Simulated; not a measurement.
# F2As4, PBE: a self-consistent calculation at fixed positions

Program: an electronic-structure code (development build), plane waves with its own PAW datasets. The cell is a known structure type with other elements put in, at an estimated volume. It was generated, and needn't be a real material.

## Input

Lengths are in Å, energies in eV and positions fractional. Keys for the starting density, mixing and convergence are left out.

```yaml
crystal:
  lattice:
    - [5.380017, 0.0, 0.0]
    - [0.0, 6.066777, 0.0]
    - [0.0, 0.0, 2.903239]
  atoms:
    - { symbol: F, position: [0.0, 0.0, 0.0] }
    - { symbol: F, position: [0.5, 0.5, 0.5] }
    - { symbol: As, position: [0.18045, 0.35889, 0.0] }
    - { symbol: As, position: [0.81955, 0.64111, 0.0] }
    - { symbol: As, position: [0.68045, 0.14111, 0.5] }
    - { symbol: As, position: [0.31955, 0.85889, 0.5] }
kpoints:
  mp_grid: { grid: [4, 3, 6], shift: [0.5, 0.5, 0.0] }
magnetization:
  spin_polarized: false
scf:
  occupations: { method: fermi_dirac }
  lower_state_search: "off"
hamiltonian:
  pseudopotentials: { kind: paw }
  xc: pbe
basis:
  ecutwfc: 420
```

## Result

- Free energy: -21036.1974 eV per cell, -3506.0329 eV per atom (its zero depends on the PAW datasets)
- Energy extrapolated to zero smearing: -21036.1573 eV per cell
- Valence electrons: 74
- k-points at the start of the run: 16
- Spin: not polarised

Electrons near each atom are the smooth valence density's integral over a sphere (radii in Å: F 0.96, As 1.40). The spheres may overlap, only waves up to 11 Å⁻¹ are summed, and the values aren't ionic charges.

| Atom | Electrons |
|---|---|
| F 1 | 6.66 |
| F 2 | 6.66 |
| As 3 | 13.70 |
| As 4 | 13.70 |
| As 5 | 13.70 |
| As 6 | 13.70 |

Long-wave Fourier components of the smooth valence density, as its integral over the cell times exp(-iG·r), in electrons:

| h k l | d, Å | Re | Im |
|---|---|---|---|
| 1 1 0 | 4.025 | -0.48 | 0.00 |
| 1 -1 0 | 4.025 | -0.48 | 0.00 |
| 0 2 0 | 3.033 | 2.72 | 0.00 |
| 2 0 0 | 2.690 | -13.6 | 0.00 |
| 1 2 0 | 2.642 | 32.3 | 0.00 |
| 1 -2 0 | 2.642 | -32.3 | 0.00 |
| 0 1 1 | 2.619 | -12.8 | 0.00 |
| 0 1 -1 | 2.619 | -12.8 | 0.00 |
| 1 0 1 | 2.555 | 24.8 | 0.00 |
| 1 0 -1 | 2.555 | 24.8 | 0.00 |
| 2 1 0 | 2.459 | -20.4 | 0.00 |
| 2 -1 0 | 2.459 | 20.4 | 0.00 |
| 1 1 1 | 2.355 | -23.3 | 0.00 |
| 1 1 -1 | 2.355 | -23.3 | 0.00 |

This state isn't known to be the ground state.
